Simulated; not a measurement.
# Cu2Ni2Se2, BLYP: a self-consistent calculation at fixed positions

Program: an electronic-structure code (development build), plane waves with its own PAW datasets. The cell is a known structure type with other elements put in, at an estimated volume. It was generated, and needn't be a real material.

## Input

Lengths are in Å, energies in eV and positions fractional. Keys for the starting density, mixing and convergence are left out.

```yaml
crystal:
  lattice:
    - [1.979511, 3.227008, 0.0]
    - [1.979511, -3.227008, 0.0]
    - [0.0, 0.0, -7.770764]
  atoms:
    - { symbol: Cu, position: [0.4328, 0.5672, 0.7514] }
    - { symbol: Cu, position: [0.5672, 0.4328, 0.2514] }
    - { symbol: Ni, position: [0.995, 0.005, 0.5] }
    - { symbol: Ni, position: [0.005, 0.995, 0.0] }
    - { symbol: Se, position: [0.7859, 0.2141, 0.7516] }
    - { symbol: Se, position: [0.2141, 0.7859, 0.2516] }
kpoints:
  mp_grid: { grid: [5, 5, 3], shift: [0.5, 0.5, 0.5] }
magnetization:
  spin_polarized: false
scf:
  occupations: { method: cold, width: 0.0149 }
  lower_state_search: "off"
hamiltonian:
  pseudopotentials: { kind: paw }
  xc: blyp
basis:
  ecutwfc: 420
```

## Result

- Free energy: -35923.2210 eV per cell, -5987.2035 eV per atom (its zero depends on the PAW datasets)
- Energy extrapolated to zero smearing: -35923.2214 eV per cell
- Valence electrons: 106
- k-points at the start of the run: 18
- Spin: not polarised

Electrons near each atom are the smooth valence density's integral over a sphere (radii in Å: Cu 1.40, Ni 1.38, Se 1.40). The spheres may overlap, only waves up to 11 Å⁻¹ are summed, and the values aren't ionic charges.

| Atom | Electrons |
|---|---|
| Cu 1 | 18.96 |
| Cu 2 | 18.96 |
| Ni 3 | 17.38 |
| Ni 4 | 17.38 |
| Se 5 | 15.48 |
| Se 6 | 15.48 |

Long-wave Fourier components of the smooth valence density, as its integral over the cell times exp(-iG·r), in electrons:

| h k l | d, Å | Re | Im |
|---|---|---|---|
| 0 0 2 | 3.885 | -26.8 | 1.06 |
| 0 1 0 | 3.375 | 5.99 | 0.00 |
| 1 0 0 | 3.375 | 5.99 | 0.00 |
| 1 -1 0 | 3.227 | 27.6 | 0.00 |
| 0 1 1 | 3.095 | 9.54 | 0.76 |
| 0 1 -1 | 3.095 | -9.54 | 0.76 |
| 1 0 1 | 3.095 | -9.54 | -0.76 |
| 1 0 -1 | 3.095 | 9.54 | -0.76 |
| 1 -1 1 | 2.980 | -31.2 | -1.42 |
| 1 -1 -1 | 2.980 | 31.2 | -1.42 |
| 0 1 2 | 2.548 | 45.1 | -0.35 |
| 0 1 -2 | 2.548 | 45.1 | 0.35 |
| 1 0 2 | 2.548 | 45.1 | -0.35 |
| 1 0 -2 | 2.548 | 45.1 | 0.35 |

This state isn't known to be the ground state.
